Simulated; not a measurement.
# Pb2Pd4Gd4, a composed functional: a self-consistent calculation at fixed positions

Program: an electronic-structure code (development build), plane waves with its own PAW datasets. The cell matches entry 1532874 of the Crystallography Open Database, at 0.974 times its volume per atom.

## Input

Lengths are in Å, energies in eV and positions fractional. Keys for the starting density, mixing and convergence are left out.

```yaml
crystal:
  lattice:
    - [7.714434, 0.0, 0.0]
    - [0.0, 7.714434, 0.0]
    - [0.0, 0.0, 3.687969]
  atoms:
    - { symbol: Pb, position: [0.0, 0.0, 0.0] }
    - { symbol: Pb, position: [0.5, 0.5, 0.0] }
    - { symbol: Pd, position: [0.3762, 0.8762, 0.0] }
    - { symbol: Pd, position: [0.1238, 0.3762, 0.0] }
    - { symbol: Pd, position: [0.6238, 0.1238, 0.0] }
    - { symbol: Pd, position: [0.8762, 0.6238, 0.0] }
    - { symbol: Gd, position: [0.1746, 0.6746, 0.5] }
    - { symbol: Gd, position: [0.3254, 0.1746, 0.5] }
    - { symbol: Gd, position: [0.8254, 0.3254, 0.5] }
    - { symbol: Gd, position: [0.6746, 0.8254, 0.5] }
kpoints:
  mp_grid: { grid: [3, 3, 5], shift: [0.5, 0.5, 0.5] }
magnetization:
  spin_polarized: false
scf:
  occupations: { method: fermi_dirac, width: 0.0237 }
  lower_state_search: "off"
hamiltonian:
  pseudopotentials: { kind: paw }
  xc: { exchange: rpbe, correlation: none }
basis:
  ecutwfc: 420
```

## Result

- Free energy: -88172.6058 eV per cell, -8817.2606 eV per atom (its zero depends on the PAW datasets)
- Energy extrapolated to zero smearing: -88172.5634 eV per cell
- Valence electrons: 172
- k-points at the start of the run: 9
- Spin: not polarised

Electrons near each atom are the smooth valence density's integral over a sphere (radii in Å: Pb 1.40, Pd 1.40, Gd 1.40). The spheres may overlap, only waves up to 11 Å⁻¹ are summed, and the values aren't ionic charges.

| Atom | Electrons |
|---|---|
| Pb 1 | 12.17 |
| Pb 2 | 12.17 |
| Pd 3 | 17.45 |
| Pd 4 | 17.45 |
| Pd 5 | 17.45 |
| Pd 6 | 17.45 |
| Gd 7 | 15.94 |
| Gd 8 | 15.94 |
| Gd 9 | 15.94 |
| Gd 10 | 15.94 |

Long-wave Fourier components of the smooth valence density, as the integral over the cell of the density times exp(-iG·r), in electrons:

| h k l | d, Å | Re | Im |
|---|---|---|---|
| 1 1 0 | 5.455 | -21.6 | 0.00 |
| 1 -1 0 | 5.455 | -21.6 | 0.00 |
| 0 2 0 | 3.857 | -9.89 | 0.00 |
| 2 0 0 | 3.857 | -9.89 | 0.00 |
| 0 0 1 | 3.688 | 22.8 | 0.00 |
| 1 2 0 | 3.450 | 2.31 | 0.00 |
| 1 -2 0 | 3.450 | -2.31 | 0.00 |
| 2 1 0 | 3.450 | -2.31 | 0.00 |
| 2 -1 0 | 3.450 | 2.31 | 0.00 |
| 1 1 1 | 3.055 | 0.14 | 0.00 |
| 1 1 -1 | 3.055 | 0.14 | 0.00 |
| 1 -1 1 | 3.055 | 0.14 | 0.00 |
| 1 -1 -1 | 3.055 | 0.14 | 0.00 |
| 2 2 0 | 2.728 | 26.7 | 0.00 |

A later search on this cell and these settings reached a lower state, so the state above isn't the ground state. Spin polarisation was switched off, and a magnetic state may lie much lower.
